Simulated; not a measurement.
# MoKRb2F6, a composed functional: a self-consistent calculation at fixed positions

Program: an electronic-structure code (development build), plane waves with its own PAW datasets. The cell is strained, with displaced atoms. It was generated, and needn't be a real material.

## Input

Lengths are in Å, energies in eV and positions fractional. Keys for the starting density, mixing and convergence are left out.

```yaml
crystal:
  lattice:
    - [-0.032001, 4.417032, 4.408944]
    - [4.547723, -0.029326, 4.406269]
    - [4.556622, 4.423256, -0.038225]
  atoms:
    - { symbol: Mo, position: [0.030442, 0.992587, 0.994497] }
    - { symbol: K, position: [0.484938, 0.504738, 0.518721] }
    - { symbol: Rb, position: [0.232609, 0.247583, 0.248136] }
    - { symbol: Rb, position: [0.755131, 0.732723, 0.754239] }
    - { symbol: F, position: [0.792742, 0.227801, 0.225854] }
    - { symbol: F, position: [0.224904, 0.777811, 0.21649] }
    - { symbol: F, position: [0.225573, 0.780126, 0.778699] }
    - { symbol: F, position: [0.768841, 0.244699, 0.77837] }
    - { symbol: F, position: [0.226342, 0.227017, 0.792672] }
    - { symbol: F, position: [0.749221, 0.76738, 0.237022] }
kpoints:
  mp_grid: { grid: [4, 4, 4], shift: [0.5, 0.5, 0.0] }
magnetization:
  spin_polarized: false
scf:
  occupations: { method: fermi_dirac }
  lower_state_search: "off"
hamiltonian:
  pseudopotentials: { kind: paw }
  xc: { exchange: { rpbe: 0.58, slater: 0.42 }, correlation: lda }
basis:
  ecutwfc: 420
```

## Result

- Free energy: -17845.4725 eV per cell, -1784.5472 eV per atom (its zero depends on the PAW datasets)
- Energy extrapolated to zero smearing: -17845.2718 eV per cell
- Valence electrons: 83
- k-points at the start of the run: 32
- Spin: not polarised

Electrons near each atom are the smooth valence density's integral over a sphere (radii in Å: Mo 1.40, K 1.40, Rb 1.40, F 0.96). The spheres may overlap, only waves up to 11 Å⁻¹ are summed, and the values aren't ionic charges.

| Atom | Electrons |
|---|---|
| Mo 1 | 13.20 |
| K 2 | 8.00 |
| Rb 3 | 7.45 |
| Rb 4 | 7.45 |
| F 5 | 6.71 |
| F 6 | 6.80 |
| F 7 | 6.75 |
| F 8 | 6.71 |
| F 9 | 6.78 |
| F 10 | 6.70 |

Long-wave Fourier components of the smooth valence density, as its integral over the cell times exp(-iG·r), in electrons:

| h k l | d, Å | Re | Im |
|---|---|---|---|
| 0 0 1 | 5.188 | 11.2 | 0.95 |
| 1 0 0 | 5.178 | 10.1 | -2.57 |
| 0 1 0 | 5.175 | 8.42 | 0.52 |
| 1 1 1 | 5.129 | 8.06 | -1.03 |
| 0 1 1 | 4.568 | 18.2 | -2.03 |
| 1 0 1 | 4.435 | 18.2 | -3.66 |
| 1 1 0 | 4.426 | 17.7 | -5.13 |
| 1 0 -1 | 3.193 | 12.0 | -1.64 |
| 1 -1 0 | 3.190 | 11.9 | -1.42 |
| 1 1 2 | 3.174 | 12.2 | -0.37 |
| 1 2 1 | 3.164 | 11.3 | 0.35 |
| 0 1 -1 | 3.146 | 11.9 | 0.80 |
| 2 1 1 | 3.120 | 10.9 | -3.44 |
| 1 -1 -1 | 2.748 | -2.22 | -2.69 |

This state isn't known to be the ground state.
